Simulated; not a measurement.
# O4Zr2, r2SCAN: a self-consistent calculation at fixed positions

Program: an electronic-structure code (development build), plane waves with its own PAW datasets. The cell is strained, with displaced atoms. It was generated, and needn't be a real material.

## Input

Lengths are in Å, energies in eV and positions fractional. Keys for the starting density, mixing and convergence are left out.

```yaml
crystal:
  lattice:
    - [3.60694293, -0.05364375, 0.01875575]
    - [-0.05364375, 3.75474423, 0.00978288]
    - [0.02705984, 0.01411424, 5.26058826]
  atoms:
    - { symbol: O, position: [0.99136538, 0.50282262, 0.05521478] }
    - { symbol: O, position: [0.0183847, 0.47326056, 0.52904026] }
    - { symbol: O, position: [0.48301365, 0.99648804, 0.46133965] }
    - { symbol: O, position: [0.52261624, 0.00477536, 0.95796278] }
    - { symbol: Zr, position: [0.9929605, 0.01893744, 0.97849362] }
    - { symbol: Zr, position: [0.48805313, 0.49139989, 0.50541179] }
kpoints:
  mp_grid: { grid: [5, 5, 4], shift: [0.0, 0.0, 0.0] }
magnetization:
  spin_polarized: false
scf:
  occupations: { method: cold, width: 0.0124 }
  lower_state_search: "off"
hamiltonian:
  pseudopotentials: { kind: paw }
  xc: r2scan
basis:
  ecutwfc: 500
```

## Result

- Free energy: -10667.1514 eV per cell, -1777.8586 eV per atom (its zero depends on the PAW datasets)
- Energy extrapolated to zero smearing: -10667.1514 eV per cell
- Valence electrons: 48
- k-points at the start of the run: 51
- Spin: not polarised

Electrons near each atom are the smooth valence density's integral over a sphere (radii in Å: O 0.95, Zr 1.40). The spheres may overlap, only waves up to 11 Å⁻¹ are summed, and the values aren't ionic charges.

| Atom | Electrons |
|---|---|
| O 1 | 5.90 |
| O 2 | 6.09 |
| O 3 | 5.93 |
| O 4 | 6.09 |
| Zr 5 | 11.59 |
| Zr 6 | 11.68 |

Long-wave Fourier components of the smooth valence density, as its integral over the cell times exp(-iG·r), in electrons:

| h k l | d, Å | Re | Im |
|---|---|---|---|
| 0 0 1 | 5.260 | -0.37 | 0.72 |
| 0 1 0 | 3.753 | 0.04 | -2.07 |
| 1 0 0 | 3.606 | 0.04 | -0.35 |
| 0 1 1 | 3.063 | 12.4 | 1.66 |
| 0 1 -1 | 3.047 | 11.7 | -1.22 |
| 1 0 1 | 2.989 | 11.4 | 2.35 |
| 1 0 -1 | 2.960 | 11.5 | 2.76 |
| 1 -1 0 | 2.639 | -6.67 | 1.94 |
| 0 0 2 | 2.630 | 24.9 | 0.94 |
| 1 1 0 | 2.563 | -6.72 | 0.08 |
| 1 -1 1 | 2.362 | -0.62 | 1.26 |
| 1 -1 -1 | 2.355 | 0.54 | -1.20 |
| 1 1 1 | 2.314 | -0.09 | 1.47 |
| 1 1 -1 | 2.294 | 0.46 | -0.89 |

This state isn't known to be the ground state.
